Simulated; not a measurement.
# Eu2Pt2Ge6, PBE: a self-consistent calculation at fixed positions

Program: an electronic-structure code (development build), plane waves with its own PAW datasets. The cell is strained, with displaced atoms. It was generated, and needn't be a real material.

## Input

Lengths are in Å, energies in eV and positions fractional. Keys for the starting density, mixing and convergence are left out.

```yaml
crystal:
  lattice:
    - [-2.440113, 6.935918, 4.957385]
    - [4.455212, -0.117213, -0.032546]
    - [2.205687, 2.293514, -5.036804]
  atoms:
    - { symbol: Eu, position: [0.999416, 0.996015, 0.993126], spin: 7.0 }
    - { symbol: Eu, position: [0.498704, 0.00704, 0.491121], spin: -7.0 }
    - { symbol: Pt, position: [0.316254, 0.656289, 0.020216], spin: 0.0 }
    - { symbol: Pt, position: [0.821143, 0.648389, 0.530838], spin: 0.0 }
    - { symbol: Ge, position: [0.206692, 0.425539, 0.390783], spin: 0.0 }
    - { symbol: Ge, position: [0.705955, 0.409022, 0.891062], spin: 0.0 }
    - { symbol: Ge, position: [0.379336, 0.256839, 0.873493], spin: 0.0 }
    - { symbol: Ge, position: [0.878006, 0.254099, 0.365432], spin: 0.0 }
    - { symbol: Ge, position: [0.127006, 0.752861, 0.619849], spin: 0.0 }
    - { symbol: Ge, position: [0.632542, 0.756403, 0.112475], spin: 0.0 }
kpoints:
  mp_grid: { grid: [2, 5, 4], shift: [0.0, 0.5, 0.0] }
magnetization:
  spin_polarized: true
scf:
  occupations: { method: fermi_dirac }
hamiltonian:
  pseudopotentials: { kind: paw }
  xc: pbe
basis:
  ecutwfc: 420
```

## Result

- Free energy: -68355.3581 eV per cell, -6835.5358 eV per atom (its zero depends on the PAW datasets)
- Energy extrapolated to zero smearing: -68355.2518 eV per cell
- Valence electrons: 154
- k-points at the start of the run: 22
- Spin: collinear
- Total spin moment of the cell: about 0.0 μB

Electrons near each atom are the smooth valence density's integral over a sphere (radii in Å: Eu 1.40, Pt 1.40, Ge 1.40). The spheres may overlap, only waves up to 11 Å⁻¹ are summed, and the values aren't ionic charges. The spin moments are the program's own, from other spheres that don't overlap.

| Atom | Electrons | Spin moment, μB |
|---|---|---|
| Eu 1 | 14.72 | 6.72 |
| Eu 2 | 14.72 | -6.72 |
| Pt 3 | 17.21 | 0.00 |
| Pt 4 | 17.21 | -0.01 |
| Ge 5 | 13.04 | 0.00 |
| Ge 6 | 13.10 | 0.00 |
| Ge 7 | 13.06 | 0.00 |
| Ge 8 | 13.05 | 0.00 |
| Ge 9 | 13.05 | 0.00 |
| Ge 10 | 13.00 | 0.00 |

Long-wave Fourier components of the smooth valence density, as its integral over the cell times exp(-iG·r), in electrons:

| h k l | d, Å | Re | Im |
|---|---|---|---|
| 1 0 0 | 8.315 | 0.67 | 0.09 |
| 0 0 1 | 5.449 | 1.02 | 0.82 |
| 1 0 -1 | 5.000 | -19.4 | -4.39 |
| 1 0 1 | 4.215 | -9.72 | -8.52 |
| 2 0 0 | 4.157 | -13.0 | 9.39 |
| 1 -1 -1 | 4.089 | -10.3 | 6.80 |
| 0 1 0 | 4.043 | -11.1 | 10.8 |
| 1 -1 0 | 4.004 | -1.83 | -1.19 |
| 0 1 1 | 3.871 | 0.10 | -0.17 |
| 2 0 -1 | 3.645 | -1.16 | -0.51 |
| 2 -1 -1 | 3.497 | -1.77 | -0.57 |
| 1 1 0 | 3.354 | 0.63 | 1.87 |
| 2 -1 0 | 3.288 | 23.9 | 4.12 |
| 1 1 1 | 3.122 | 22.5 | 0.14 |

This state isn't known to be the ground state.
